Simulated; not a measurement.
# Cr2Mn2F10, a composed functional +U: a self-consistent calculation at fixed positions

Program: an electronic-structure code (development build), plane waves with its own PAW datasets. The cell is a slab in vacuum. It was generated, and needn't be a real material.

## Input

Lengths are in Å, energies in eV and positions fractional. Keys for the starting density, mixing and convergence are left out.

```yaml
crystal:
  lattice:
    - [6.987047, 0.0, 0.0]
    - [1.583237, 5.070446, 0.0]
    - [0.0, 0.0, 21.15511981]
  atoms:
    - { symbol: Cr, position: [0.057497, 0.10474, 0.47686768] }
    - { symbol: Cr, position: [0.55942, 0.105493, 0.47959649] }
    - { symbol: Mn, position: [0.919427, 0.718162, 0.59487847] }
    - { symbol: Mn, position: [0.417407, 0.720975, 0.59820601] }
    - { symbol: F, position: [0.836412, 0.029367, 0.49645075] }
    - { symbol: F, position: [0.301311, 0.172354, 0.46143131] }
    - { symbol: F, position: [0.174866, 0.900203, 0.55256074] }
    - { symbol: F, position: [0.596255, 0.866002, 0.54233191] }
    - { symbol: F, position: [0.993597, 0.287719, 0.40179399] }
    - { symbol: F, position: [0.55444, 0.348502, 0.4150584] }
    - { symbol: F, position: [0.984552, 0.444399, 0.52883741] }
    - { symbol: F, position: [0.655168, 0.837116, 0.4139982] }
    - { symbol: F, position: [0.16219, 0.755567, 0.43245598] }
    - { symbol: F, position: [0.510579, 0.367426, 0.54575162] }
kpoints:
  mp_grid: { grid: [3, 4, 1], shift: [0.0, 0.0, 0.0] }
magnetization:
  spin_polarized: false
scf:
  occupations: { method: fermi_dirac }
  lower_state_search: "off"
hamiltonian:
  pseudopotentials: { kind: paw }
  xc: { exchange: b88, correlation: pbe }
  hubbard:
    projectors: all-electron-ortho-atomic
    sites:
      - { species: Cr, l: d, u_eff: 3.42 }
      - { species: Mn, l: d, u_eff: 1.9 }
efield:
  axis: 3
  dipole_correction: true
basis:
  ecutwfc: 420
```

## Result

- Free energy: -22657.0324 eV per cell, -1618.3595 eV per atom (its zero depends on the PAW datasets)
- Energy extrapolated to zero smearing: -22656.9062 eV per cell
- Valence electrons: 128
- k-points at the start of the run: 7
- Spin: not polarised

Electrons near each atom are the smooth valence density's integral over a sphere (radii in Å: Cr 1.40, Mn 1.40, F 0.96). The spheres may overlap, only waves up to 11 Å⁻¹ are summed, and the values aren't ionic charges.

| Atom | Electrons |
|---|---|
| Cr 1 | 14.37 |
| Cr 2 | 14.75 |
| Mn 3 | 13.92 |
| Mn 4 | 14.23 |
| F 5 | 6.82 |
| F 6 | 6.79 |
| F 7 | 6.73 |
| F 8 | 6.76 |
| F 9 | 6.58 |
| F 10 | 6.59 |
| F 11 | 6.69 |
| F 12 | 6.56 |
| F 13 | 6.56 |
| F 14 | 6.70 |

Eigenvalues of the Hubbard occupation matrices (for one spin):

- Cr 1 3d: 0.21 0.24 0.30 0.39 0.93
- Cr 2 3d: 0.23 0.28 0.31 0.34 0.93
- Mn 3 3d: 0.02 0.06 0.91 0.94 0.97
- Mn 4 3d: 0.06 0.08 0.87 0.93 0.95

Long-wave Fourier components of the smooth valence density, as its integral over the cell times exp(-iG·r), in electrons:

| h k l | d, Å | Re | Im |
|---|---|---|---|
| 0 0 1 | 21.155 | -116 | 4.33 |
| 0 0 2 | 10.578 | 85.5 | -6.07 |
| 0 0 3 | 7.052 | -46.1 | 4.22 |
| 1 0 0 | 6.670 | -0.92 | 0.66 |
| 1 0 1 | 6.361 | 1.91 | -1.71 |
| 1 0 -1 | 6.361 | -0.55 | 0.80 |
| 1 0 2 | 5.642 | -1.47 | 1.92 |
| 1 0 -2 | 5.642 | 1.50 | -1.90 |
| 0 0 4 | 5.289 | 9.96 | 0.21 |
| 0 1 0 | 5.070 | 20.0 | 6.36 |
| 0 1 1 | 4.931 | -39.7 | -7.09 |
| 0 1 -1 | 4.931 | -1.54 | 2.13 |
| 1 0 3 | 4.846 | -0.84 | -1.48 |
| 1 0 -3 | 4.846 | -1.33 | 2.04 |

This state isn't known to be the ground state.
